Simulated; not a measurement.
# SnLuAuGaBaGeH, PBE: a self-consistent calculation at fixed positions

Program: an electronic-structure code (development build), plane waves with its own PAW datasets. The cell is a stack of two films. It was generated, and needn't be a real material.

## Input

Lengths are in Å, energies in eV and positions fractional. Keys for the starting density, mixing and convergence are left out.

```yaml
crystal:
  lattice:
    - [4.634351, 0.026957, -0.00891]
    - [2.293828, -4.049593, 0.12078]
    - [-0.019333, -0.313758, 9.713535]
  atoms:
    - { symbol: Sn, position: [0.999022, 0.870239, 0.116008] }
    - { symbol: Lu, position: [0.631781, 0.551799, 0.314544] }
    - { symbol: Au, position: [0.313304, 0.205597, 0.201639] }
    - { symbol: Ga, position: [0.91439, 0.49856, 0.596804] }
    - { symbol: Ba, position: [0.242779, 0.84639, 0.834279] }
    - { symbol: Ge, position: [0.583466, 0.160719, 0.546695] }
    - { symbol: H, position: [0.882692, 0.4939, 0.766452] }
kpoints:
  mp_grid: { grid: [5, 5, 2], shift: [0.5, 0.0, 0.0] }
magnetization:
  spin_polarized: false
scf:
  occupations: { method: fermi_dirac }
  lower_state_search: "off"
hamiltonian:
  pseudopotentials: { kind: paw }
  xc: pbe
basis:
  ecutwfc: 420
```

## Result

- Free energy: -47951.5163 eV per cell, -6850.2166 eV per atom (its zero depends on the PAW datasets)
- Energy extrapolated to zero smearing: -47951.4811 eV per cell
- Valence electrons: 96
- k-points at the start of the run: 26
- Spin: not polarised

Electrons near each atom are the smooth valence density's integral over a sphere (radii in Å: Sn 1.40, Lu 1.40, Au 1.40, Ga 1.40, Ba 1.40, Ge 1.40, H 0.66). The spheres may overlap, only waves up to 11 Å⁻¹ are summed, and the values aren't ionic charges.

| Atom | Electrons |
|---|---|
| Sn 1 | 12.38 |
| Lu 2 | 22.81 |
| Au 3 | 17.94 |
| Ga 4 | 12.06 |
| Ba 5 | 7.39 |
| Ge 6 | 12.77 |
| H 7 | 0.68 |

Long-wave Fourier components of the smooth valence density, as its integral over the cell times exp(-iG·r), in electrons:

| h k l | d, Å | Re | Im |
|---|---|---|---|
| 0 0 1 | 9.699 | -12.7 | -28.4 |
| 0 0 2 | 4.850 | -16.2 | -16.1 |
| 0 1 0 | 4.057 | -10.1 | -5.48 |
| 1 0 0 | 4.044 | -8.69 | 7.65 |
| 1 1 0 | 4.004 | -4.85 | -6.45 |
| 0 1 1 | 3.829 | 14.4 | 16.1 |
| 1 0 -1 | 3.779 | 13.0 | -34.9 |
| 1 1 1 | 3.739 | 0.06 | 4.66 |
| 1 0 1 | 3.688 | 12.6 | -7.41 |
| 1 1 -1 | 3.665 | 14.3 | 5.85 |
| 0 1 -1 | 3.661 | 20.0 | 3.65 |
| 0 0 3 | 3.233 | -6.07 | 22.9 |
| 0 1 2 | 3.213 | -1.86 | -14.5 |
| 1 0 -2 | 3.160 | 13.6 | 24.3 |

This state isn't known to be the ground state.
